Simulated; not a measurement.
# Ba2Zn2I2, a composed functional: a self-consistent calculation at fixed positions

Program: an electronic-structure code (development build), plane waves with its own PAW datasets. The cell is a known structure type with other elements put in, then strained and with its atoms displaced. It was generated, and needn't be a real material.

## Input

Lengths are in Å, energies in eV and positions fractional. Keys for the starting density, mixing and convergence are left out.

```yaml
crystal:
  lattice:
    - [4.921258, -0.124121, 0.06928]
    - [-0.124121, 5.004036, 0.012938]
    - [0.112889, 0.021082, 8.017292]
  atoms:
    - { symbol: Ba, position: [0.999809, 0.513209, 0.179259] }
    - { symbol: Ba, position: [0.488282, 0.969842, 0.799784] }
    - { symbol: Zn, position: [0.021782, 0.987465, 0.999622] }
    - { symbol: Zn, position: [0.481223, 0.479809, 0.988373] }
    - { symbol: I, position: [0.981888, 0.477351, 0.682036] }
    - { symbol: I, position: [0.488217, 0.012357, 0.325417] }
kpoints:
  mp_grid: { grid: [2, 2, 1], shift: [0, 0, 0] }
magnetization:
  spin_polarized: false
scf:
  occupations: { method: fermi_dirac, width: 0.1263 }
hamiltonian:
  pseudopotentials: { kind: paw }
  xc:
    exchange: pbe
    correlation: pbe
    exx: { coeff: 0.233, omega: 0.299 }
basis:
  ecutwfc: 420
```

## Result

The hybrid ran on the mesh above. Its free energy and density were then corrected to a 4×4×3 mesh, by adding the change that a PBE run showed between the two meshes.

- Free energy: -33582.6812 eV per cell, -5597.1135 eV per atom (its zero depends on the PAW datasets)
- Valence electrons: 78
- k-points at the start of the run: 4
- Spin: not polarised

Electrons near each atom are the smooth valence density's integral over a sphere (radii in Å: Ba 1.40, Zn 1.40, I 1.40). The spheres may overlap, only waves up to 11 Å⁻¹ are summed, and the values aren't ionic charges.

| Atom | Electrons |
|---|---|
| Ba 1 | 7.47 |
| Ba 2 | 7.46 |
| Zn 3 | 11.26 |
| Zn 4 | 11.25 |
| I 5 | 15.10 |
| I 6 | 15.10 |

Long-wave Fourier components of the smooth valence density, as its integral over the cell times exp(-iG·r), in electrons:

| h k l | d, Å | Re | Im |
|---|---|---|---|
| 0 0 1 | 8.015 | 15.2 | 1.57 |
| 0 1 0 | 4.999 | 0.11 | -1.77 |
| 1 0 0 | 4.915 | -0.12 | -2.56 |
| 0 1 1 | 4.254 | -0.93 | -12.3 |
| 1 0 1 | 4.244 | -0.46 | 9.31 |
| 0 1 -1 | 4.230 | -1.48 | 14.9 |
| 1 0 -1 | 4.138 | 2.89 | -14.9 |
| 0 0 2 | 4.007 | -3.47 | 1.18 |
| 1 -1 0 | 3.596 | -13.9 | -3.33 |
| 1 1 0 | 3.420 | -12.6 | -1.89 |
| 1 -1 1 | 3.301 | 21.6 | -1.21 |
| 1 -1 -1 | 3.261 | 26.4 | -1.49 |
| 1 1 1 | 3.173 | 26.9 | 3.18 |
| 1 0 2 | 3.150 | 1.83 | -25.1 |

This state isn't known to be the ground state.
